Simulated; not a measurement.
# C8Sc6Ir2, PBE: a self-consistent calculation at fixed positions

Program: an electronic-structure code (development build), plane waves with its own PAW datasets. The cell matches entry 1536114 of the Crystallography Open Database, at 1.045 times its volume per atom.

## Input

Lengths are in Å, energies in eV and positions fractional. Keys for the starting density, mixing and convergence are left out.

```yaml
crystal:
  lattice:
    - [5.68224, 0.0, 0.0]
    - [2.84112, -6.210828, 0.0]
    - [1.504115, 0.0, -5.479339]
  atoms:
    - { symbol: C, position: [0.2901, 0.2582, 0.9187] }
    - { symbol: C, position: [0.4517, 0.2582, 0.0813] }
    - { symbol: C, position: [0.7099, 0.7418, 0.0813] }
    - { symbol: C, position: [0.5483, 0.7418, 0.9187] }
    - { symbol: C, position: [0.0466, 0.7438, 0.4184] }
    - { symbol: C, position: [0.2096, 0.7438, 0.5816] }
    - { symbol: C, position: [0.9534, 0.2562, 0.5816] }
    - { symbol: C, position: [0.7904, 0.2562, 0.4184] }
    - { symbol: Sc, position: [0.18953, 0.62094, 0.0] }
    - { symbol: Sc, position: [0.81047, 0.37906, 0.0] }
    - { symbol: Sc, position: [0.30846, 0.38308, 0.5] }
    - { symbol: Sc, position: [0.69154, 0.61692, 0.5] }
    - { symbol: Sc, position: [0.761, 0.0, 0.7621] }
    - { symbol: Sc, position: [0.239, 0.0, 0.2379] }
    - { symbol: Ir, position: [0.27099, 0.0, 0.72876] }
    - { symbol: Ir, position: [0.72901, 0.0, 0.27124] }
kpoints:
  mp_grid: { grid: [4, 3, 4], shift: [0.5, 0.5, 0.5] }
magnetization:
  spin_polarized: false
scf:
  occupations: { method: fermi_dirac }
  lower_state_search: "off"
hamiltonian:
  pseudopotentials: { kind: paw }
  xc: pbe
basis:
  ecutwfc: 420
```

## Result

- Free energy: -38701.1024 eV per cell, -2418.8189 eV per atom (its zero depends on the PAW datasets)
- Energy extrapolated to zero smearing: -38701.0488 eV per cell
- Valence electrons: 132
- k-points at the start of the run: 24
- Spin: not polarised

Electrons near each atom are the smooth valence density's integral over a sphere (radii in Å: C 1.06, Sc 1.40, Ir 1.40). The spheres may overlap, only waves up to 11 Å⁻¹ are summed, and the values aren't ionic charges.

| Atom | Electrons |
|---|---|
| C 1 | 4.06 |
| C 2 | 4.06 |
| C 3 | 4.06 |
| C 4 | 4.06 |
| C 5 | 4.05 |
| C 6 | 4.05 |
| C 7 | 4.05 |
| C 8 | 4.05 |
| Sc 9 | 9.76 |
| Sc 10 | 9.76 |
| Sc 11 | 9.80 |
| Sc 12 | 9.80 |
| Sc 13 | 9.86 |
| Sc 14 | 9.86 |
| Ir 15 | 16.21 |
| Ir 16 | 16.21 |

Long-wave Fourier components of the smooth valence density, as its integral over the cell times exp(-iG·r), in electrons:

| h k l | d, Å | Re | Im |
|---|---|---|---|
| 0 1 0 | 6.211 | 19.7 | 0.00 |
| 0 0 1 | 5.479 | -2.43 | 0.00 |
| 1 0 0 | 5.013 | -2.19 | 0.00 |
| 1 1 0 | 5.013 | -2.19 | 0.00 |
| 1 0 1 | 4.246 | 12.8 | 0.00 |
| 1 1 1 | 4.246 | 12.8 | 0.00 |
| 0 1 1 | 4.109 | -2.00 | 0.00 |
| 0 1 -1 | 4.109 | -2.00 | 0.00 |
| 1 0 -1 | 3.320 | -11.4 | 0.00 |
| 1 1 -1 | 3.320 | -11.4 | 0.00 |
| 1 2 0 | 3.304 | -1.99 | 0.00 |
| 1 -1 0 | 3.304 | -1.99 | 0.00 |
| 0 2 0 | 3.105 | 16.4 | 0.00 |
| 1 2 1 | 3.053 | -8.20 | 0.00 |

This state isn't known to be the ground state.
